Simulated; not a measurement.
# I2Li2O4H8, r2SCAN: a self-consistent calculation at fixed positions

Program: an electronic-structure code (development build), plane waves with its own PAW datasets. The cell is a slab in vacuum. It was generated, and needn't be a real material.

## Input

Lengths are in Å, energies in eV and positions fractional. Keys for the starting density, mixing and convergence are left out.

```yaml
crystal:
  lattice:
    - [6.816387, 0.0, 0.0]
    - [3.259447, 6.154022, 0.0]
    - [0.0, 0.0, 21.34450789]
  atoms:
    - { symbol: I, position: [0.366949, 0.219691, 0.56098684] }
    - { symbol: I, position: [0.949169, 0.772203, 0.43820736] }
    - { symbol: Li, position: [0.653929, 0.47869, 0.57008702] }
    - { symbol: Li, position: [0.652589, 0.519494, 0.42970701] }
    - { symbol: O, position: [0.851393, 0.31028, 0.49337467] }
    - { symbol: O, position: [0.450664, 0.680422, 0.50536985] }
    - { symbol: O, position: [0.505887, 0.319614, 0.41184718] }
    - { symbol: O, position: [0.786586, 0.695141, 0.59061947] }
    - { symbol: H, position: [0.862408, 0.164338, 0.49281258] }
    - { symbol: H, position: [0.447607, 0.83406, 0.50396338] }
    - { symbol: H, position: [0.991575, 0.287688, 0.51475888] }
    - { symbol: H, position: [0.32647, 0.716344, 0.48345391] }
    - { symbol: H, position: [0.64666, 0.177216, 0.39822891] }
    - { symbol: H, position: [0.662802, 0.822634, 0.6017711] }
    - { symbol: H, position: [0.435221, 0.261226, 0.43373358] }
    - { symbol: H, position: [0.882284, 0.727011, 0.56379239] }
kpoints:
  mp_grid: { grid: [3, 3, 1], shift: [0.5, 0.5, 0.0] }
magnetization:
  spin_polarized: false
scf:
  occupations: { method: fermi_dirac, width: 0.0562 }
  lower_state_search: "off"
hamiltonian:
  pseudopotentials: { kind: paw }
  xc: r2scan
efield:
  axis: 3
  dipole_correction: true
basis:
  ecutwfc: 500
```

## Result

- Free energy: -17874.1756 eV per cell, -1117.1360 eV per atom (its zero depends on the PAW datasets)
- Energy extrapolated to zero smearing: -17874.1756 eV per cell
- Valence electrons: 72
- k-points at the start of the run: 5
- Spin: not polarised

Electrons near each atom are the smooth valence density's integral over a sphere (radii in Å: I 1.40, Li 1.40, O 0.95, H 0.66). The spheres may overlap, only waves up to 11 Å⁻¹ are summed, and the values aren't ionic charges.

| Atom | Electrons |
|---|---|
| I 1 | 15.12 |
| I 2 | 15.12 |
| Li 3 | 2.79 |
| Li 4 | 2.85 |
| O 5 | 6.00 |
| O 6 | 6.03 |
| O 7 | 6.02 |
| O 8 | 6.06 |
| H 9 | 1.00 |
| H 10 | 0.83 |
| H 11 | 0.96 |
| H 12 | 1.27 |
| H 13 | 0.87 |
| H 14 | 1.17 |
| H 15 | 1.26 |
| H 16 | 1.03 |

Long-wave Fourier components of the smooth valence density, as its integral over the cell times exp(-iG·r), in electrons:

| h k l | d, Å | Re | Im |
|---|---|---|---|
| 0 0 1 | 21.345 | -65.8 | -0.09 |
| 0 0 2 | 10.672 | 49.2 | 0.21 |
| 0 0 3 | 7.115 | -27.1 | -0.35 |
| 0 1 0 | 6.154 | -7.86 | 0.17 |
| 1 0 0 | 6.024 | -5.79 | 7.29 |
| 0 1 1 | 5.913 | 11.1 | 0.42 |
| 0 1 -1 | 5.913 | 3.31 | -0.55 |
| 1 1 0 | 5.902 | -8.97 | 13.9 |
| 1 0 1 | 5.797 | 7.83 | -11.2 |
| 1 0 -1 | 5.797 | 2.26 | -1.27 |
| 1 1 1 | 5.688 | 13.4 | -20.4 |
| 1 1 -1 | 5.688 | 1.20 | -2.68 |
| 0 0 4 | 5.336 | 5.57 | 0.48 |
| 0 1 2 | 5.331 | -13.2 | -1.06 |

This state isn't known to be the ground state.
